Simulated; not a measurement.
# Fe2F4, r2SCAN: a self-consistent calculation at fixed positions

Program: an electronic-structure code (development build), plane waves with its own PAW datasets. The cell is a known structure type with other elements put in, at an estimated volume. It was generated, and needn't be a real material.

## Input

Lengths are in Å, energies in eV and positions fractional. Keys for the starting density, mixing and convergence are left out.

```yaml
crystal:
  lattice:
    - [4.93594913, 0.0, 0.0]
    - [0.0, 4.93594913, 0.0]
    - [0.0, 0.0, 3.24465444]
  atoms:
    - { symbol: Fe, position: [0.0, 0.0, 0.0], spin: 4.0 }
    - { symbol: Fe, position: [0.5, 0.5, 0.5], spin: -4.0 }
    - { symbol: F, position: [0.304, 0.304, 0.0] }
    - { symbol: F, position: [0.696, 0.696, 0.0] }
    - { symbol: F, position: [0.804, 0.196, 0.5] }
    - { symbol: F, position: [0.196, 0.804, 0.5] }
kpoints:
  mp_grid: { grid: [4, 4, 6], shift: [0.0, 0.0, 0.5] }
magnetization:
  spin_polarized: true
scf:
  occupations: { method: fermi_dirac }
hamiltonian:
  pseudopotentials: { kind: paw }
  xc: r2scan
basis:
  ecutwfc: 500
```

## Result

- Free energy: -12213.1468 eV per cell, -2035.5245 eV per atom (its zero depends on the PAW datasets)
- Energy extrapolated to zero smearing: -12213.1436 eV per cell
- Valence electrons: 60
- k-points at the start of the run: 21
- Spin: collinear
- Total spin moment of the cell: about 0.0 μB

Electrons near each atom are the smooth valence density's integral over a sphere (radii in Å: Fe 1.40, F 0.96). The spheres may overlap, only waves up to 11 Å⁻¹ are summed, and the values aren't ionic charges. The spin moments are the program's own, from other spheres that don't overlap.

| Atom | Electrons | Spin moment, μB |
|---|---|---|
| Fe 1 | 15.10 | 3.50 |
| Fe 2 | 15.10 | -3.50 |
| F 3 | 6.74 | -0.02 |
| F 4 | 6.74 | -0.02 |
| F 5 | 6.74 | 0.02 |
| F 6 | 6.74 | 0.02 |

Long-wave Fourier components of the smooth valence density, as its integral over the cell times exp(-iG·r), in electrons:

| h k l | d, Å | Re | Im |
|---|---|---|---|
| 1 1 0 | 3.490 | 26.8 | 0.00 |
| 1 -1 0 | 3.490 | 26.8 | 0.00 |
| 0 1 1 | 2.711 | 14.4 | 0.00 |
| 0 1 -1 | 2.711 | 14.4 | 0.00 |
| 1 0 1 | 2.711 | 14.4 | 0.00 |
| 1 0 -1 | 2.711 | 14.4 | 0.00 |
| 0 2 0 | 2.468 | 5.07 | 0.00 |
| 2 0 0 | 2.468 | 5.07 | 0.00 |
| 1 1 1 | 2.376 | -16.7 | 0.00 |
| 1 1 -1 | 2.376 | -16.7 | 0.00 |
| 1 -1 1 | 2.376 | 16.7 | 0.00 |
| 1 -1 -1 | 2.376 | 16.7 | 0.00 |
| 1 2 0 | 2.207 | 10.7 | 0.00 |
| 1 -2 0 | 2.207 | -10.7 | 0.00 |

This state isn't known to be the ground state.
